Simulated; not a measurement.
# Zn9Tb3, r2SCAN: a self-consistent calculation at fixed positions

Program: an electronic-structure code (development build), plane waves with its own PAW datasets. The cell is a known structure type with other elements put in, then strained and with its atoms displaced. It was generated, and needn't be a real material.

## Input

Lengths are in Å, energies in eV and positions fractional. Keys for the starting density, mixing and convergence are left out.

```yaml
crystal:
  lattice:
    - [5.440447, -0.159302, 0.028433]
    - [-2.858183, 4.896433, -0.046034]
    - [-2.720917, 1.62672, 8.668211]
  atoms:
    - { symbol: Zn, position: [0.660737, 0.348991, 0.994458] }
    - { symbol: Zn, position: [0.391867, 0.678913, 0.014437] }
    - { symbol: Zn, position: [0.603731, 0.408844, 0.297545] }
    - { symbol: Zn, position: [0.579684, 0.882638, 0.277078] }
    - { symbol: Zn, position: [0.08225, 0.417921, 0.214591] }
    - { symbol: Zn, position: [0.458245, 0.559775, 0.75908] }
    - { symbol: Zn, position: [0.976906, 0.628273, 0.740557] }
    - { symbol: Zn, position: [0.466437, 0.073739, 0.74485] }
    - { symbol: Tb, position: [0.09987, 0.944711, 0.407068] }
    - { symbol: Tb, position: [0.820063, 0.090739, 0.595263] }
    - { symbol: Zn, position: [0.47072, 0.431057, 0.53496] }
    - { symbol: Tb, position: [0.033089, 0.979092, 0.003602] }
kpoints:
  mp_grid: { grid: [4, 4, 2], shift: [0.0, 0.0, 0.0] }
magnetization:
  spin_polarized: false
scf:
  occupations: { method: fermi_dirac }
  lower_state_search: standard
hamiltonian:
  pseudopotentials: { kind: paw }
  xc: r2scan
basis:
  ecutwfc: 500
```

## Result

- Free energy: -59786.0546 eV per cell, -4982.1712 eV per atom (its zero depends on the PAW datasets)
- Energy extrapolated to zero smearing: -59785.8072 eV per cell
- Valence electrons: 165
- k-points at the start of the run: 20
- Spin: not polarised

Electrons near each atom are the smooth valence density's integral over a sphere (radii in Å: Zn 1.40, Tb 1.40). The spheres may overlap, only waves up to 11 Å⁻¹ are summed, and the values aren't ionic charges.

| Atom | Electrons |
|---|---|
| Zn 1 | 11.28 |
| Zn 2 | 11.23 |
| Zn 3 | 11.30 |
| Zn 4 | 11.34 |
| Zn 5 | 11.38 |
| Zn 6 | 11.40 |
| Zn 7 | 11.29 |
| Zn 8 | 11.45 |
| Tb 9 | 16.97 |
| Tb 10 | 16.92 |
| Zn 11 | 11.51 |
| Tb 12 | 16.73 |

Long-wave Fourier components of the smooth valence density, as its integral over the cell times exp(-iG·r), in electrons:

| h k l | d, Å | Re | Im |
|---|---|---|---|
| 0 0 1 | 8.692 | -3.24 | 2.58 |
| 1 -1 -1 | 4.758 | -11.7 | 4.62 |
| 0 1 0 | 4.742 | 4.76 | -1.60 |
| 1 -1 0 | 4.571 | 13.4 | -4.29 |
| 1 0 0 | 4.549 | -8.22 | 4.77 |
| 0 1 1 | 4.494 | -10.2 | 7.85 |
| 1 0 -1 | 4.350 | 4.45 | 0.13 |
| 0 0 2 | 4.346 | -2.21 | -2.20 |
| 0 1 -1 | 3.895 | -8.35 | 8.89 |
| 1 -1 -2 | 3.864 | 0.19 | -15.6 |
| 1 0 1 | 3.772 | -2.55 | -12.5 |
| 1 -1 1 | 3.580 | -3.24 | -3.46 |
| 0 1 2 | 3.513 | 7.36 | -0.40 |
| 1 0 -2 | 3.454 | 4.63 | 0.49 |

This state isn't known to be the ground state.
